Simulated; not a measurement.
# ThC, a composed functional: a self-consistent calculation at fixed positions

Program: an electronic-structure code (development build), plane waves with its own PAW datasets. The cell matches entry 2106136 of the Crystallography Open Database, at 0.985 times its volume per atom.

## Input

Lengths are in Å, energies in eV and positions fractional. Keys for the starting density, mixing and convergence are left out.

```yaml
crystal:
  lattice:
    - [0.0, 2.88862496, 2.88862496]
    - [2.88862496, 0.0, 2.88862496]
    - [2.88862496, 2.88862496, 0.0]
  atoms:
    - { symbol: Th, position: [0.0, 0.0, 0.0] }
    - { symbol: C, position: [0.5, 0.5, 0.5] }
kpoints:
  mp_grid: { grid: [5, 5, 5], shift: [0.0, 0.0, 0.0] }
magnetization:
  spin_polarized: false
scf:
  occupations: { method: fermi_dirac }
  lower_state_search: "off"
hamiltonian:
  pseudopotentials: { kind: paw }
  xc: { exchange: slater, correlation: lda }
basis:
  ecutwfc: 420
```

## Result

- Free energy: -13114.7038 eV per cell, -6557.3519 eV per atom (its zero depends on the PAW datasets)
- Energy extrapolated to zero smearing: -13114.6900 eV per cell
- Valence electrons: 16
- k-points at the start of the run: 10
- Spin: not polarised

Electrons near each atom are the smooth valence density's integral over a sphere (radii in Å: Th 1.40, C 1.06). The spheres may overlap, only waves up to 11 Å⁻¹ are summed, and the values aren't ionic charges.

| Atom | Electrons |
|---|---|
| Th 1 | 8.36 |
| C 2 | 3.39 |

Long-wave Fourier components of the smooth valence density, as its integral over the cell times exp(-iG·r), in electrons:

| h k l | d, Å | Re | Im |
|---|---|---|---|
| 0 0 1 | 3.336 | 1.91 | 0.00 |
| 0 1 0 | 3.336 | 1.91 | 0.00 |
| 1 0 0 | 3.336 | 1.91 | 0.00 |
| 1 1 1 | 3.336 | 1.91 | 0.00 |
| 0 1 1 | 2.889 | 5.78 | 0.00 |
| 1 0 1 | 2.889 | 5.78 | 0.00 |
| 1 1 0 | 2.889 | 5.78 | 0.00 |
| 1 2 1 | 2.043 | 2.30 | 0.00 |
| 2 1 1 | 2.043 | 2.30 | 0.00 |
| 0 1 -1 | 2.043 | 2.30 | 0.00 |
| 1 0 -1 | 2.043 | 2.30 | 0.00 |
| 1 1 2 | 2.043 | 2.30 | 0.00 |
| 1 -1 0 | 2.043 | 2.30 | 0.00 |
| 0 1 2 | 1.742 | -0.26 | 0.00 |

This state isn't known to be the ground state.
